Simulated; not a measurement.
# Na2Nb2Cl6, LC-ωPBE: a self-consistent calculation at fixed positions

Program: an electronic-structure code (development build), plane waves with its own PAW datasets. The cell is a known structure type with other elements put in, at an estimated volume. It was generated, and needn't be a real material.

## Input

Lengths are in Å, energies in eV and positions fractional. Keys for the starting density, mixing and convergence are left out.

```yaml
crystal:
  lattice:
    - [6.657454, 0.0, 0.0]
    - [-3.328727, 5.765531, 0.0]
    - [-3.328727, 1.921844, 6.271602]
  atoms:
    - { symbol: Na, position: [0.1449, 0.8551, 0.4347] }
    - { symbol: Na, position: [0.8551, 0.1449, 0.5653] }
    - { symbol: Nb, position: [0.3407, 0.6593, 0.0221] }
    - { symbol: Nb, position: [0.6593, 0.3407, 0.9779] }
    - { symbol: Cl, position: [0.449, 0.9328, 0.2331] }
    - { symbol: Cl, position: [0.0672, 0.2831, 0.2331] }
    - { symbol: Cl, position: [0.7169, 0.551, 0.2331] }
    - { symbol: Cl, position: [0.551, 0.0672, 0.7669] }
    - { symbol: Cl, position: [0.9328, 0.7169, 0.7669] }
    - { symbol: Cl, position: [0.2831, 0.449, 0.7669] }
kpoints:
  mp_grid: { grid: [2, 2, 2], shift: [0, 0, 0] }
magnetization:
  spin_polarized: false
scf:
  occupations: { method: fermi_dirac }
hamiltonian:
  pseudopotentials: { kind: paw }
  xc: lc_wpbe
basis:
  ecutwfc: 420
```

## Result

The hybrid ran on the mesh above. Its free energy and density were then corrected to a 3×3×3 mesh, by adding the change that a PBE run showed between the two meshes.

- Free energy: -18571.7773 eV per cell, -1857.1777 eV per atom (its zero depends on the PAW datasets)
- Valence electrons: 86
- k-points at the start of the run: 4
- Spin: not polarised

Electrons near each atom are the smooth valence density's integral over a sphere (radii in Å: Na 1.40, Nb 1.40, Cl 1.28). The spheres may overlap, only waves up to 11 Å⁻¹ are summed, and the values aren't ionic charges.

| Atom | Electrons |
|---|---|
| Na 1 | 8.23 |
| Na 2 | 8.23 |
| Nb 3 | 11.14 |
| Nb 4 | 11.14 |
| Cl 5 | 6.32 |
| Cl 6 | 6.32 |
| Cl 7 | 6.32 |
| Cl 8 | 6.32 |
| Cl 9 | 6.32 |
| Cl 10 | 6.32 |

Long-wave Fourier components of the smooth valence density, as its integral over the cell times exp(-iG·r), in electrons:

| h k l | d, Å | Re | Im |
|---|---|---|---|
| 0 0 1 | 6.272 | 10.6 | 0.00 |
| 0 1 0 | 5.513 | -4.22 | 0.00 |
| 1 0 0 | 5.513 | -4.22 | 0.00 |
| 1 -1 -1 | 5.513 | -4.22 | 0.00 |
| 0 1 1 | 4.916 | -15.0 | 0.00 |
| 1 0 -1 | 4.916 | -15.0 | 0.00 |
| 1 -1 0 | 4.916 | -15.0 | 0.00 |
| 0 1 -1 | 3.645 | -21.0 | 0.00 |
| 1 0 1 | 3.645 | -21.0 | 0.00 |
| 1 -1 -2 | 3.645 | -21.0 | 0.00 |
| 1 -2 -1 | 3.329 | 17.0 | 0.00 |
| 2 -1 -1 | 3.329 | 17.0 | 0.00 |
| 1 1 0 | 3.329 | 17.0 | 0.00 |
| 0 1 2 | 3.151 | -4.95 | 0.00 |

This state isn't known to be the ground state.
